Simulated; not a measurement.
# ScCs2Cl6Na, PBE: a self-consistent calculation at fixed positions

Program: an electronic-structure code (development build), plane waves with its own PAW datasets. The cell is a known structure type with other elements put in, then strained and with its atoms displaced. It was generated, and needn't be a real material.

## Input

Lengths are in Å, energies in eV and positions fractional. Keys for the starting density, mixing and convergence are left out.

```yaml
crystal:
  lattice:
    - [0.203096, 4.93525, 5.142148]
    - [5.272597, 0.038281, 5.306963]
    - [5.446311, 5.27378, -0.135433]
  atoms:
    - { symbol: Sc, position: [0.482932, 0.543949, 0.463956] }
    - { symbol: Cs, position: [0.206528, 0.284069, 0.257004] }
    - { symbol: Cs, position: [0.726267, 0.768511, 0.776334] }
    - { symbol: Cl, position: [0.721059, 0.293002, 0.246789] }
    - { symbol: Cl, position: [0.256583, 0.720526, 0.284798] }
    - { symbol: Cl, position: [0.259649, 0.735429, 0.73498] }
    - { symbol: Cl, position: [0.738905, 0.27627, 0.740848] }
    - { symbol: Cl, position: [0.275196, 0.260632, 0.701105] }
    - { symbol: Cl, position: [0.73138, 0.774776, 0.23935] }
    - { symbol: Na, position: [0.010561, 0.991642, 0.017362] }
kpoints:
  mp_grid: { grid: [3, 3, 3], shift: [0.5, 0.0, 0.5] }
magnetization:
  spin_polarized: false
scf:
  occupations: { method: fermi_dirac, width: 0.0162 }
  lower_state_search: "off"
hamiltonian:
  pseudopotentials: { kind: paw }
  xc: pbe
basis:
  ecutwfc: 420
```

## Result

- Free energy: -21460.2014 eV per cell, -2146.0201 eV per atom (its zero depends on the PAW datasets)
- Energy extrapolated to zero smearing: -21460.2014 eV per cell
- Valence electrons: 80
- k-points at the start of the run: 14
- Spin: not polarised

Electrons near each atom are the smooth valence density's integral over a sphere (radii in Å: Sc 1.40, Cs 1.40, Cl 1.28, Na 1.40). The spheres may overlap, only waves up to 11 Å⁻¹ are summed, and the values aren't ionic charges.

| Atom | Electrons |
|---|---|
| Sc 1 | 9.89 |
| Cs 2 | 6.69 |
| Cs 3 | 6.69 |
| Cl 4 | 6.26 |
| Cl 5 | 6.42 |
| Cl 6 | 6.25 |
| Cl 7 | 6.22 |
| Cl 8 | 6.24 |
| Cl 9 | 6.26 |
| Na 10 | 8.29 |

Long-wave Fourier components of the smooth valence density, as its integral over the cell times exp(-iG·r), in electrons:

| h k l | d, Å | Re | Im |
|---|---|---|---|
| 0 0 1 | 6.267 | -3.71 | -2.98 |
| 1 1 1 | 6.051 | -3.16 | -1.33 |
| 0 1 0 | 5.988 | -5.09 | 2.90 |
| 1 0 0 | 5.738 | -3.91 | -1.25 |
| 1 1 0 | 5.285 | 15.7 | -0.69 |
| 0 1 1 | 5.247 | 16.3 | 2.75 |
| 1 0 1 | 5.069 | 15.4 | 4.17 |
| 1 1 2 | 3.787 | 13.3 | 1.70 |
| 0 1 -1 | 3.770 | 13.6 | -2.36 |
| 1 2 1 | 3.740 | 13.8 | -3.38 |
| 1 0 -1 | 3.708 | 13.9 | 4.74 |
| 2 1 1 | 3.557 | 13.1 | 1.96 |
| 1 -1 0 | 3.519 | 12.7 | 4.23 |
| 1 1 -1 | 3.241 | 0.10 | 2.44 |

This state isn't known to be the ground state.
